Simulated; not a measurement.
# Ti8O16, PBE +U: a self-consistent calculation at fixed positions

Program: an electronic-structure code (development build), plane waves with its own PAW datasets. The cell is a crystal's, with a point defect. It was generated, and needn't be a real material.

## Input

Lengths are in Å, energies in eV and positions fractional. Keys for the starting density, mixing and convergence are left out.

```yaml
crystal:
  lattice:
    - [4.55809539, 4.55809539, 0.0]
    - [-4.55809539, 4.55809539, 0.0]
    - [0.0, 0.0, 5.87994305]
  atoms:
    - { symbol: Ti, position: [0.0, 0.008900276, 0.011352393] }
    - { symbol: Ti, position: [0.0, 0.008900276, 0.488647607] }
    - { symbol: Ti, position: [0.5, 0.5, 0.0] }
    - { symbol: Ti, position: [0.5, 0.5, 0.5] }
    - { symbol: Ti, position: [0.5, 0.0, 0.25] }
    - { symbol: Ti, position: [0.5, 0.0, 0.75] }
    - { symbol: Ti, position: [0.0, 0.5, 0.25] }
    - { symbol: Ti, position: [0.0, 0.486345445, 0.75] }
    - { symbol: O, position: [0.304, 0.0, 0.0] }
    - { symbol: O, position: [0.304, 0.0, 0.5] }
    - { symbol: O, position: [0.804, 0.5, 0.0] }
    - { symbol: O, position: [0.804, 0.5, 0.5] }
    - { symbol: O, position: [0.696, 0.0, 0.0] }
    - { symbol: O, position: [0.696, 0.0, 0.5] }
    - { symbol: O, position: [0.196, 0.5, 0.0] }
    - { symbol: O, position: [0.196, 0.5, 0.5] }
    - { symbol: O, position: [0.5, 0.696, 0.25] }
    - { symbol: O, position: [0.5, 0.696, 0.75] }
    - { symbol: O, position: [0.0, 0.196, 0.25] }
    - { symbol: O, position: [0.0, 0.196, 0.75] }
    - { symbol: O, position: [0.5, 0.304, 0.25] }
    - { symbol: O, position: [0.5, 0.304, 0.75] }
    - { symbol: O, position: [0.0, 0.804, 0.25] }
    - { symbol: O, position: [0.0, 0.804, 0.75], spin: 1.0 }
kpoints:
  mp_grid: { grid: [3, 3, 3], shift: [0.5, 0.5, 0.5] }
magnetization:
  spin_polarized: true
scf:
  occupations: { method: fermi_dirac, width: 0.0845 }
hamiltonian:
  pseudopotentials: { kind: paw }
  xc: pbe
  hubbard:
    projectors: all-electron-ortho-atomic
    sites: [{ species: O, l: p, u_eff: 8.33 }]
basis:
  ecutwfc: 420
total_charge: 1
```

## Result

- Free energy: -29061.8130 eV per cell, -1210.9089 eV per atom (its zero depends on the PAW datasets)
- Energy extrapolated to zero smearing: -29061.8130 eV per cell
- Valence electrons: 191
- k-points at the start of the run: 8
- Spin: collinear
- Total spin moment of the cell: about 1.0 μB

Electrons near each atom are the smooth valence density's integral over a sphere (radii in Å: Ti 1.40, O 0.95). The spheres may overlap, only waves up to 11 Å⁻¹ are summed, and the values aren't ionic charges. The spin moments are the program's own, from other spheres that don't overlap.

| Atom | Electrons | Spin moment, μB |
|---|---|---|
| Ti 1 | 11.88 | -0.01 |
| Ti 2 | 11.88 | -0.01 |
| Ti 3 | 11.83 | 0.00 |
| Ti 4 | 11.83 | 0.00 |
| Ti 5 | 11.82 | 0.00 |
| Ti 6 | 11.82 | 0.00 |
| Ti 7 | 11.82 | 0.00 |
| Ti 8 | 11.88 | -0.01 |
| O 9 | 5.87 | 0.02 |
| O 10 | 5.87 | 0.02 |
| O 11 | 5.87 | 0.01 |
| O 12 | 5.87 | 0.01 |
| O 13 | 5.87 | 0.02 |
| O 14 | 5.87 | 0.02 |
| O 15 | 5.87 | 0.01 |
| O 16 | 5.87 | 0.01 |
| O 17 | 5.87 | 0.00 |
| O 18 | 5.88 | 0.00 |
| O 19 | 5.93 | 0.00 |
| O 20 | 5.89 | 0.00 |
| O 21 | 5.87 | 0.00 |
| O 22 | 5.87 | 0.00 |
| O 23 | 5.87 | 0.00 |
| O 24 | 5.58 | 0.81 |

Long-wave Fourier components of the smooth valence density, as its integral over the cell times exp(-iG·r), in electrons:

| h k l | d, Å | Re | Im |
|---|---|---|---|
| 0 1 0 | 6.446 | -0.12 | -2.16 |
| 1 0 0 | 6.446 | -0.27 | 0.00 |
| 0 0 1 | 5.880 | 0.00 | -1.60 |
| 1 1 0 | 4.558 | -0.08 | -1.95 |
| 1 -1 0 | 4.558 | -0.08 | 1.95 |
| 0 1 1 | 4.344 | 0.98 | -1.32 |
| 0 1 -1 | 4.344 | -0.98 | 1.32 |
| 1 0 1 | 4.344 | 0.00 | -1.45 |
| 1 0 -1 | 4.344 | 0.00 | 1.45 |
| 1 1 1 | 3.602 | 0.87 | -1.20 |
| 1 1 -1 | 3.602 | -0.87 | 1.20 |
| 1 -1 1 | 3.602 | -0.87 | -1.20 |
| 1 -1 -1 | 3.602 | 0.87 | 1.20 |
| 0 2 0 | 3.223 | 67.2 | -0.57 |

This state isn't known to be the ground state.
